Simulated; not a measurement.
# Bi2Gd2Cd2Te6, r2SCAN: a self-consistent calculation at fixed positions

Program: an electronic-structure code (development build), plane waves with its own PAW datasets. The cell is a slab in vacuum. It was generated, and needn't be a real material.

## Input

Lengths are in Å, energies in eV and positions fractional. Keys for the starting density, mixing and convergence are left out.

```yaml
crystal:
  lattice:
    - [8.461051, 0.0, 0.0]
    - [-0.468393, 11.704111, 0.0]
    - [0.0, 0.0, 20.58366338]
  atoms:
    - { symbol: Bi, position: [0.615124, 0.745109, 0.58705116] }
    - { symbol: Bi, position: [0.573983, 0.241781, 0.47971784] }
    - { symbol: Gd, position: [0.026261, 0.516913, 0.42493647] }
    - { symbol: Gd, position: [0.007019, 0.010414, 0.42284661] }
    - { symbol: Cd, position: [0.158903, 0.735193, 0.52050397] }
    - { symbol: Cd, position: [0.996933, 0.242996, 0.53891281] }
    - { symbol: Te, position: [0.324306, 0.527898, 0.51120223] }
    - { symbol: Te, position: [0.811894, 0.004498, 0.54005959] }
    - { symbol: Te, position: [0.832692, 0.431793, 0.542074] }
    - { symbol: Te, position: [0.311605, 0.955809, 0.50082915] }
    - { symbol: Te, position: [0.882629, 0.740384, 0.45104155] }
    - { symbol: Te, position: [0.145825, 0.251157, 0.41294884] }
kpoints:
  mp_grid: { grid: [2, 2, 1], shift: [0.0, 0.0, 0.0] }
magnetization:
  spin_polarized: false
scf:
  occupations: { method: methfessel_paxton, width: 0.1217 }
  lower_state_search: standard
hamiltonian:
  pseudopotentials: { kind: paw }
  xc: r2scan
efield:
  axis: 3
  dipole_correction: true
  amplitude: 0.146
basis:
  ecutwfc: 500
```

## Result

- Free energy: -102004.3585 eV per cell, -8500.3632 eV per atom (its zero depends on the PAW datasets)
- Energy extrapolated to zero smearing: -102004.3655 eV per cell
- Valence electrons: 202
- k-points at the start of the run: 4
- Spin: not polarised

Electrons near each atom are the smooth valence density's integral over a sphere (radii in Å: Bi 1.40, Gd 1.40, Cd 1.40, Te 1.40). The spheres may overlap, only waves up to 11 Å⁻¹ are summed, and the values aren't ionic charges.

| Atom | Electrons |
|---|---|
| Bi 1 | 12.52 |
| Bi 2 | 12.56 |
| Gd 3 | 15.82 |
| Gd 4 | 15.82 |
| Cd 5 | 18.67 |
| Cd 6 | 18.63 |
| Te 7 | 14.04 |
| Te 8 | 14.03 |
| Te 9 | 14.10 |
| Te 10 | 14.05 |
| Te 11 | 14.15 |
| Te 12 | 14.14 |

Long-wave Fourier components of the smooth valence density, as its integral over the cell times exp(-iG·r), in electrons:

| h k l | d, Å | Re | Im |
|---|---|---|---|
| 0 0 1 | 20.584 | -188 | -6.90 |
| 0 1 0 | 11.704 | -0.54 | 0.48 |
| 0 0 2 | 10.292 | 151 | 9.92 |
| 0 1 1 | 10.174 | -7.83 | -1.79 |
| 0 1 -1 | 10.174 | 8.82 | 0.30 |
| 1 0 0 | 8.454 | 59.7 | -6.14 |
| 1 0 1 | 7.820 | -66.5 | -11.0 |
| 1 0 -1 | 7.820 | -42.0 | 24.1 |
| 0 1 2 | 7.729 | 11.9 | 3.29 |
| 0 1 -2 | 7.729 | -12.7 | -0.36 |
| 1 -1 0 | 6.987 | -4.36 | 14.3 |
| 0 0 3 | 6.861 | -102 | -6.87 |
| 1 1 0 | 6.727 | 2.82 | -5.21 |
| 1 -1 1 | 6.616 | -2.28 | -18.4 |

This state isn't known to be the ground state.
